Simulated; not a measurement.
# Sb2Te2I2, r2SCAN: a self-consistent calculation at fixed positions

Program: an electronic-structure code (development build), plane waves with its own PAW datasets. The cell matches entry 1008205 of the Crystallography Open Database, at 1.032 times its volume per atom.

## Input

Lengths are in Å, energies in eV and positions fractional. Keys for the starting density, mixing and convergence are left out.

```yaml
crystal:
  lattice:
    - [7.651145, 0.0, 0.0]
    - [0.413505, 6.029041, 3.973582]
    - [-1.190789, -1.026608, 3.973582]
  atoms:
    - { symbol: Sb, position: [0.75337, 0.51507, 0.61913] }
    - { symbol: Sb, position: [0.24663, 0.48493, 0.38087] }
    - { symbol: Te, position: [0.09445, 0.25352, 0.92048] }
    - { symbol: Te, position: [0.90555, 0.74648, 0.07952] }
    - { symbol: I, position: [0.63647, 0.20036, 0.21804] }
    - { symbol: I, position: [0.36353, 0.79964, 0.78196] }
kpoints:
  mp_grid: { grid: [3, 3, 5], shift: [0.5, 0.5, 0.5] }
magnetization:
  spin_polarized: false
scf:
  occupations: { method: fermi_dirac, width: 0.0151 }
  lower_state_search: "off"
hamiltonian:
  pseudopotentials: { kind: paw }
  xc: r2scan
basis:
  ecutwfc: 500
```

## Result

- Free energy: -42045.4944 eV per cell, -7007.5824 eV per atom (its zero depends on the PAW datasets)
- Energy extrapolated to zero smearing: -42045.4944 eV per cell
- Valence electrons: 96
- k-points at the start of the run: 23
- Spin: not polarised

Electrons near each atom are the smooth valence density's integral over a sphere (radii in Å: Sb 1.40, Te 1.40, I 1.40). The spheres may overlap, only waves up to 11 Å⁻¹ are summed, and the values aren't ionic charges.

| Atom | Electrons |
|---|---|
| Sb 1 | 12.87 |
| Sb 2 | 12.87 |
| Te 3 | 14.05 |
| Te 4 | 14.05 |
| I 5 | 15.06 |
| I 6 | 15.06 |

Long-wave Fourier components of the smooth valence density, as the integral over the cell of the density times exp(-iG·r), in electrons:

| h k l | d, Å | Re | Im |
|---|---|---|---|
| 1 0 0 | 7.263 | 4.20 | 0.00 |
| 0 1 0 | 6.831 | -17.5 | 0.00 |
| 1 1 0 | 5.402 | -3.28 | 0.00 |
| 1 -1 0 | 4.637 | -9.53 | 0.00 |
| 1 0 -1 | 3.974 | 3.11 | 0.00 |
| 0 1 1 | 3.974 | 3.11 | 0.00 |
| 0 0 1 | 3.883 | 9.33 | 0.00 |
| 1 -1 -1 | 3.880 | 9.32 | 0.00 |
| 2 0 0 | 3.631 | -15.3 | 0.00 |
| 2 1 0 | 3.429 | -22.5 | 0.00 |
| 0 2 0 | 3.416 | -19.9 | 0.00 |
| 1 2 0 | 3.289 | 9.08 | 0.00 |
| 1 1 1 | 3.192 | 31.8 | 0.00 |
| 2 0 -1 | 3.191 | 31.8 | 0.00 |

This state isn't known to be the ground state.
